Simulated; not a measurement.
# Te8Os4, r2SCAN with spin-orbit coupling: a self-consistent calculation at fixed positions

Program: an electronic-structure code (development build), plane waves with its own PAW datasets. The cell is a crystal's, with a point defect. It was generated, and needn't be a real material.

## Input

Lengths are in Å, energies in eV and positions fractional. Keys for the starting density, mixing and convergence are left out.

```yaml
crystal:
  lattice:
    - [6.580504, -0.227478, 0.185183]
    - [-0.227478, 6.367311, 0.0301]
    - [0.185183, 0.0301, 6.595153]
  atoms:
    - { symbol: Te, position: [0.415569, 0.419295, 0.374544] }
    - { symbol: Te, position: [0.076483, 0.65414, 0.875987] }
    - { symbol: Te, position: [0.886553, 0.146105, 0.618867] }
    - { symbol: Te, position: [0.592008, 0.873326, 0.149483] }
    - { symbol: Te, position: [0.570155, 0.619563, 0.628326] }
    - { symbol: Te, position: [0.869873, 0.413173, 0.100703] }
    - { symbol: Os, position: [0.148872, 0.927982, 0.32696] }
    - { symbol: Te, position: [0.386641, 0.084436, 0.836721] }
    - { symbol: Te, position: [0.009068, 0.989766, 0.998843] }
    - { symbol: Os, position: [0.521585, 0.024392, 0.455816] }
    - { symbol: Os, position: [0.482861, 0.486482, 0.032068] }
    - { symbol: Os, position: [0.932141, 0.481103, 0.506356] }
kpoints:
  mp_grid: { grid: [3, 3, 3], shift: [0.5, 0.5, 0.5] }
magnetization:
  noncollinear: true
  spin_orbit: true
scf:
  occupations: { method: fermi_dirac, width: 0.0987 }
hamiltonian:
  pseudopotentials: { kind: paw_fr }
  xc: r2scan
basis:
  ecutwfc: 500
```

## Result

- Free energy: -101343.2429 eV per cell, -8445.2702 eV per atom (its zero depends on the PAW datasets)
- Energy extrapolated to zero smearing: -101343.1339 eV per cell
- Valence electrons: 192
- k-points at the start of the run: 14
- Spin: spinor wavefunctions, with every site's spin moment under 0.01 μB

Electrons near each atom are the smooth valence density's integral over a sphere (radii in Å: Te 1.40, Os 1.40). The spheres may overlap, only waves up to 11 Å⁻¹ are summed, and the values aren't ionic charges.

| Atom | Electrons |
|---|---|
| Te 1 | 14.61 |
| Te 2 | 14.54 |
| Te 3 | 14.49 |
| Te 4 | 14.46 |
| Te 5 | 14.42 |
| Te 6 | 14.36 |
| Os 7 | 14.71 |
| Te 8 | 14.25 |
| Te 9 | 14.65 |
| Os 10 | 15.15 |
| Os 11 | 15.03 |
| Os 12 | 14.97 |

Long-wave Fourier components of the smooth valence density, as its integral over the cell times exp(-iG·r), in electrons:

| h k l | d, Å | Re | Im |
|---|---|---|---|
| 0 0 1 | 6.587 | 0.40 | -6.71 |
| 1 0 0 | 6.560 | -7.28 | 4.36 |
| 0 1 0 | 6.355 | 0.56 | 0.77 |
| 1 0 1 | 4.786 | 8.36 | 2.45 |
| 1 -1 0 | 4.735 | -3.27 | -9.90 |
| 0 1 1 | 4.602 | 2.96 | 8.68 |
| 0 1 -1 | 4.546 | -1.06 | 11.6 |
| 1 0 -1 | 4.522 | 10.1 | -15.0 |
| 1 1 0 | 4.412 | 7.58 | -14.0 |
| 1 -1 1 | 3.904 | 9.43 | -12.5 |
| 1 -1 -1 | 3.788 | 8.52 | -4.41 |
| 1 1 1 | 3.747 | 5.71 | 3.78 |
| 1 1 -1 | 3.589 | 8.51 | 7.75 |
| 0 0 2 | 3.293 | 27.8 | -1.48 |

This state isn't known to be the ground state.
